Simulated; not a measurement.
# LuI2O2, r2SCAN: a self-consistent calculation at fixed positions

Program: an electronic-structure code (development build), plane waves with its own PAW datasets. The cell is a crystal's, with a point defect. It was generated, and needn't be a real material.

## Input

Lengths are in Å, energies in eV and positions fractional. Keys for the starting density, mixing and convergence are left out.

```yaml
crystal:
  lattice:
    - [3.955718, -0.029787, -0.000214]
    - [-0.029787, 3.92811, 0.039006]
    - [-0.00051, 0.092892, 9.347935]
  atoms:
    - { symbol: Lu, position: [0.245054, 0.247643, 0.625107] }
    - { symbol: I, position: [0.289715, 0.270139, 0.177148] }
    - { symbol: I, position: [0.643864, 0.720868, 0.794351] }
    - { symbol: O, position: [0.732928, 0.370647, 0.518133] }
    - { symbol: O, position: [0.225153, 0.732643, 0.511577] }
kpoints:
  mp_grid: { grid: [5, 5, 2], shift: [0.5, 0.0, 0.5] }
magnetization:
  spin_polarized: false
scf:
  occupations: { method: fermi_dirac }
  lower_state_search: "off"
hamiltonian:
  pseudopotentials: { kind: paw }
  xc: r2scan
basis:
  ecutwfc: 500
```

## Result

- Free energy: -30935.6046 eV per cell, -6187.1209 eV per atom (its zero depends on the PAW datasets)
- Energy extrapolated to zero smearing: -30935.4766 eV per cell
- Valence electrons: 71
- k-points at the start of the run: 25
- Spin: not polarised

Electrons near each atom are the smooth valence density's integral over a sphere (radii in Å: Lu 1.40, I 1.40, O 0.95). The spheres may overlap, only waves up to 11 Å⁻¹ are summed, and the values aren't ionic charges.

| Atom | Electrons |
|---|---|
| Lu 1 | 22.95 |
| I 2 | 14.82 |
| I 3 | 15.14 |
| O 4 | 5.44 |
| O 5 | 5.44 |

Long-wave Fourier components of the smooth valence density, as its integral over the cell times exp(-iG·r), in electrons:

| h k l | d, Å | Re | Im |
|---|---|---|---|
| 0 0 1 | 9.347 | -17.0 | 18.8 |
| 0 0 2 | 4.673 | -8.86 | -26.2 |
| 1 0 0 | 3.955 | -9.85 | -21.7 |
| 0 1 0 | 3.927 | -7.56 | -18.1 |
| 0 1 1 | 3.647 | -5.50 | 9.11 |
| 1 0 1 | 3.643 | -9.68 | 6.82 |
| 1 0 -1 | 3.643 | 1.85 | 14.9 |
| 0 1 -1 | 3.595 | 10.3 | 11.0 |
| 0 0 3 | 3.115 | -13.9 | 9.84 |
| 0 1 2 | 3.036 | -31.8 | -0.69 |
| 1 0 2 | 3.019 | -21.8 | -2.74 |
| 1 0 -2 | 3.019 | 36.1 | 1.00 |
| 0 1 -2 | 2.978 | 29.2 | -1.73 |
| 1 -1 0 | 2.808 | 27.3 | 0.09 |

This state isn't known to be the ground state.
